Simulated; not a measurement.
# H2Al2SrNa4As4, a composed functional: a self-consistent calculation at fixed positions

Program: an electronic-structure code (development build), plane waves with its own PAW datasets. The cell is a stack of two films. It was generated, and needn't be a real material.

## Input

Lengths are in Å, energies in eV and positions fractional. Keys for the starting density, mixing and convergence are left out.

```yaml
crystal:
  lattice:
    - [4.347865, -0.108678, 0.074629]
    - [2.268048, -3.626153, -0.113905]
    - [0.309848, 0.724965, 18.137972]
  atoms:
    - { symbol: H, position: [0.518641, 0.847203, 0.119288] }
    - { symbol: H, position: [0.814039, 0.205469, 0.061914] }
    - { symbol: Al, position: [0.479686, 0.880959, 0.221418] }
    - { symbol: Al, position: [0.871368, 0.116242, 0.241565] }
    - { symbol: Sr, position: [0.15252, 0.556133, 0.078143] }
    - { symbol: Na, position: [0.610946, 0.693117, 0.365086] }
    - { symbol: Na, position: [0.953282, 0.976538, 0.524667] }
    - { symbol: Na, position: [0.306495, 0.305877, 0.690166] }
    - { symbol: Na, position: [0.621107, 0.722576, 0.849734] }
    - { symbol: As, position: [0.297439, 0.340511, 0.435127] }
    - { symbol: As, position: [0.644079, 0.681162, 0.603938] }
    - { symbol: As, position: [0.932034, 0.023593, 0.77089] }
    - { symbol: As, position: [0.323963, 0.298932, 0.93624] }
kpoints:
  mp_grid: { grid: [5, 5, 1], shift: [0.5, 0.5, 0.0] }
magnetization:
  spin_polarized: false
scf:
  occupations: { method: fermi_dirac }
  lower_state_search: "off"
hamiltonian:
  pseudopotentials: { kind: paw }
  xc:
    exchange: { pbe: { weight: 1.0, kappa: 1.168, mu: 0.1087 } }
    correlation: pbe
basis:
  ecutwfc: 420
```

## Result

- Free energy: -29632.8737 eV per cell, -2279.4518 eV per atom (its zero depends on the PAW datasets)
- Energy extrapolated to zero smearing: -29632.7180 eV per cell
- Valence electrons: 114
- k-points at the start of the run: 13
- Spin: not polarised

Electrons near each atom are the smooth valence density's integral over a sphere (radii in Å: H 0.66, Al 1.40, Sr 1.40, Na 1.40, As 1.40). The spheres may overlap, only waves up to 11 Å⁻¹ are summed, and the values aren't ionic charges.

| Atom | Electrons |
|---|---|
| H 1 | 0.62 |
| H 2 | 0.59 |
| Al 3 | 2.27 |
| Al 4 | 2.10 |
| Sr 5 | 8.15 |
| Na 6 | 8.47 |
| Na 7 | 8.44 |
| Na 8 | 8.45 |
| Na 9 | 8.50 |
| As 10 | 13.77 |
| As 11 | 13.71 |
| As 12 | 13.71 |
| As 13 | 13.75 |

Long-wave Fourier components of the smooth valence density, as its integral over the cell times exp(-iG·r), in electrons:

| h k l | d, Å | Re | Im |
|---|---|---|---|
| 0 0 1 | 18.082 | -11.6 | 22.4 |
| 0 0 2 | 9.041 | 8.75 | 8.50 |
| 0 0 3 | 6.027 | -1.54 | -7.77 |
| 0 0 4 | 4.520 | -8.76 | 3.10 |
| 1 1 0 | 3.798 | -16.1 | 8.95 |
| 1 1 -1 | 3.725 | -1.19 | 5.96 |
| 1 1 1 | 3.708 | -1.48 | 10.5 |
| 1 0 0 | 3.621 | -8.81 | -5.69 |
| 0 0 5 | 3.616 | 5.45 | 4.20 |
| 1 0 1 | 3.602 | -3.82 | -5.65 |
| 0 1 0 | 3.559 | -5.30 | -1.71 |
| 0 1 -1 | 3.549 | -3.82 | -16.2 |
| 1 1 -2 | 3.516 | -8.74 | 17.7 |
| 1 0 -1 | 3.501 | 8.47 | -11.5 |

This state isn't known to be the ground state.
